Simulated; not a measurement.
# Te2SbAg, HSE06: a self-consistent calculation at fixed positions

Program: an electronic-structure code (development build), plane waves with its own PAW datasets. The cell is strained, with displaced atoms. It was generated, and needn't be a real material.

## Input

Lengths are in Å, energies in eV and positions fractional. Keys for the starting density, mixing and convergence are left out.

```yaml
crystal:
  lattice:
    - [4.206633, -0.004928, -0.064722]
    - [-0.004928, 4.129395, -0.113581]
    - [-0.091531, -0.160628, 6.454609]
  atoms:
    - { symbol: Te, position: [0.991292, 0.014592, 0.996087] }
    - { symbol: Te, position: [0.489287, 0.48286, 0.513441] }
    - { symbol: Sb, position: [0.968249, 0.989009, 0.491164] }
    - { symbol: Ag, position: [0.513543, 0.472981, 0.99853] }
kpoints:
  mp_grid: { grid: [3, 3, 2], shift: [0, 0, 0] }
magnetization:
  spin_polarized: false
scf:
  occupations: { method: fermi_dirac }
hamiltonian:
  pseudopotentials: { kind: paw }
  xc: hse06
basis:
  ecutwfc: 420
```

## Result

The hybrid ran on the mesh above. Its free energy and density were then corrected to a 4×4×3 mesh, by adding the change that a PBE run showed between the two meshes.

- Free energy: -28051.2521 eV per cell, -7012.8130 eV per atom (its zero depends on the PAW datasets)
- Valence electrons: 66
- k-points at the start of the run: 10
- Spin: not polarised

Electrons near each atom are the smooth valence density's integral over a sphere (radii in Å: Te 1.40, Sb 1.40, Ag 1.40). The spheres may overlap, only waves up to 11 Å⁻¹ are summed, and the values aren't ionic charges.

| Atom | Electrons |
|---|---|
| Te 1 | 14.04 |
| Te 2 | 14.10 |
| Sb 3 | 12.97 |
| Ag 4 | 17.95 |

Long-wave Fourier components of the smooth valence density, as the integral over the cell of the density times exp(-iG·r), in electrons:

| h k l | d, Å | Re | Im |
|---|---|---|---|
| 0 0 1 | 6.446 | 4.34 | 0.96 |
| 1 0 0 | 4.205 | -4.33 | 3.34 |
| 0 1 0 | 4.125 | -3.93 | -4.15 |
| 1 0 -1 | 3.571 | -2.62 | 1.85 |
| 0 1 -1 | 3.560 | -2.71 | -1.60 |
| 1 0 1 | 3.475 | -2.38 | -0.77 |
| 0 1 1 | 3.395 | -2.42 | -4.12 |
| 0 0 2 | 3.223 | 42.1 | 0.10 |
| 1 -1 0 | 2.950 | 39.0 | -1.10 |
| 1 1 0 | 2.940 | 39.0 | 4.63 |
| 1 1 -1 | 2.735 | 4.01 | -3.56 |
| 1 -1 1 | 2.700 | 3.28 | -1.84 |
| 1 -1 -1 | 2.666 | 3.08 | -2.99 |
| 1 1 1 | 2.618 | 3.87 | -2.25 |

This state isn't known to be the ground state.
